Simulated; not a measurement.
# Al2O4H4, PBE: a self-consistent calculation at fixed positions

Program: an electronic-structure code (development build), plane waves with its own PAW datasets. The cell matches entry 9017379 of the Crystallography Open Database, at 1.019 times its volume per atom.

## Input

Lengths are in Å, energies in eV and positions fractional. Keys for the starting density, mixing and convergence are left out.

```yaml
crystal:
  lattice:
    - [2.893756, 0.0, 0.0]
    - [1.446878, -6.157785, 0.0]
    - [0.0, 0.0, -3.731899]
  atoms:
    - { symbol: Al, position: [0.6828, 0.6344, 0.75] }
    - { symbol: Al, position: [0.3172, 0.3656, 0.25] }
    - { symbol: O, position: [0.2902, 0.4196, 0.75] }
    - { symbol: O, position: [0.7098, 0.5804, 0.25] }
    - { symbol: O, position: [0.082, 0.836, 0.75] }
    - { symbol: O, position: [0.918, 0.164, 0.25] }
    - { symbol: H, position: [0.0186, 0.9628, 0.6076] }
    - { symbol: H, position: [0.9814, 0.0372, 0.1076] }
    - { symbol: H, position: [0.9814, 0.0372, 0.3924] }
    - { symbol: H, position: [0.0186, 0.9628, 0.8924] }
kpoints:
  mp_grid: { grid: [6, 3, 5], shift: [0.0, 0.5, 0.0] }
magnetization:
  spin_polarized: false
scf:
  occupations: { method: fermi_dirac }
  lower_state_search: "off"
hamiltonian:
  pseudopotentials: { kind: paw }
  xc: pbe
basis:
  ecutwfc: 420
```

## Result

- Free energy: -3402.9110 eV per cell, -340.2911 eV per atom (its zero depends on the PAW datasets)
- Energy extrapolated to zero smearing: -3402.8876 eV per cell
- Valence electrons: 34
- k-points at the start of the run: 30
- Spin: not polarised

Electrons near each atom are the smooth valence density's integral over a sphere (radii in Å: Al 1.40, O 0.95, H 0.66). The spheres may overlap, only waves up to 11 Å⁻¹ are summed, and the values aren't ionic charges.

| Atom | Electrons |
|---|---|
| Al 1 | 3.75 |
| Al 2 | 3.75 |
| O 3 | 5.89 |
| O 4 | 5.89 |
| O 5 | 6.22 |
| O 6 | 6.22 |
| H 7 | 1.29 |
| H 8 | 1.29 |
| H 9 | 1.29 |
| H 10 | 1.29 |

Long-wave Fourier components of the smooth valence density, as its integral over the cell times exp(-iG·r), in electrons:

| h k l | d, Å | Re | Im |
|---|---|---|---|
| 0 1 0 | 6.158 | -3.35 | 0.00 |
| 0 1 1 | 3.192 | -4.45 | 0.00 |
| 0 1 -1 | 3.192 | 4.45 | 0.00 |
| 0 2 0 | 3.079 | 2.76 | 0.00 |
| 1 0 0 | 2.817 | 7.11 | 0.00 |
| 1 1 0 | 2.817 | 7.11 | 0.00 |
| 0 2 1 | 2.375 | -13.2 | 0.00 |
| 0 2 -1 | 2.375 | 13.2 | 0.00 |
| 1 2 0 | 2.365 | 7.19 | 0.00 |
| 1 -1 0 | 2.365 | 7.19 | 0.00 |
| 1 0 1 | 2.248 | 10.5 | 0.00 |
| 1 0 -1 | 2.248 | -10.5 | 0.00 |
| 1 1 1 | 2.248 | -10.5 | 0.00 |
| 1 1 -1 | 2.248 | 10.5 | 0.00 |

This state isn't known to be the ground state.
